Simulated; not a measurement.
# Y2OP, PBEsol: a self-consistent calculation at fixed positions

Program: an electronic-structure code (development build), plane waves with its own PAW datasets. The cell is a known structure type with other elements put in, at an estimated volume. It was generated, and needn't be a real material.

## Input

Lengths are in Å, energies in eV and positions fractional. Keys for the starting density, mixing and convergence are left out.

```yaml
crystal:
  lattice:
    - [1.974535, 3.419994, 0.0]
    - [-1.974535, 3.419994, 0.0]
    - [0.0, -2.279996, 6.574279]
  atoms:
    - { symbol: "Y", position: [0.23728, 0.23728, 0.71184] }
    - { symbol: "Y", position: [0.76272, 0.76272, 0.28816] }
    - { symbol: O, position: [0.0, 0.0, 0.0] }
    - { symbol: P, position: [0.5, 0.5, 0.5] }
kpoints:
  mp_grid: { grid: [5, 5, 3], shift: [0.0, 0.0, 0.5] }
magnetization:
  spin_polarized: false
scf:
  occupations: { method: gaussian, width: 0.0214 }
  lower_state_search: "off"
hamiltonian:
  pseudopotentials: { kind: paw }
  xc: pbesol
basis:
  ecutwfc: 420
```

## Result

- Free energy: -8895.1441 eV per cell, -2223.7860 eV per atom (its zero depends on the PAW datasets)
- Energy extrapolated to zero smearing: -8895.1435 eV per cell
- Valence electrons: 33
- k-points at the start of the run: 24
- Spin: not polarised

Electrons near each atom are the smooth valence density's integral over a sphere (radii in Å: Y 1.40, O 0.95, P 1.39). The spheres may overlap, only waves up to 11 Å⁻¹ are summed, and the values aren't ionic charges.

| Atom | Electrons |
|---|---|
| Y 1 | 8.87 |
| Y 2 | 8.87 |
| O 3 | 5.39 |
| P 4 | 4.89 |

Long-wave Fourier components of the smooth valence density, as its integral over the cell times exp(-iG·r), in electrons:

| h k l | d, Å | Re | Im |
|---|---|---|---|
| 0 0 1 | 6.574 | -2.76 | 0.00 |
| 1 1 -1 | 3.370 | 3.50 | 0.00 |
| 0 1 0 | 3.370 | 3.50 | 0.00 |
| 1 0 0 | 3.370 | 3.50 | 0.00 |
| 0 0 2 | 3.287 | -3.13 | 0.00 |
| 1 1 0 | 3.231 | -4.28 | 0.00 |
| 0 1 -1 | 3.231 | -4.27 | 0.00 |
| 1 0 -1 | 3.231 | -4.27 | 0.00 |
| 1 1 -2 | 2.810 | 15.0 | 0.00 |
| 0 1 1 | 2.810 | 15.0 | 0.00 |
| 1 0 1 | 2.810 | 15.0 | 0.00 |
| 0 1 -2 | 2.584 | 6.16 | 0.00 |
| 1 0 -2 | 2.584 | 6.16 | 0.00 |
| 1 1 1 | 2.584 | 6.16 | 0.00 |

This state isn't known to be the ground state.
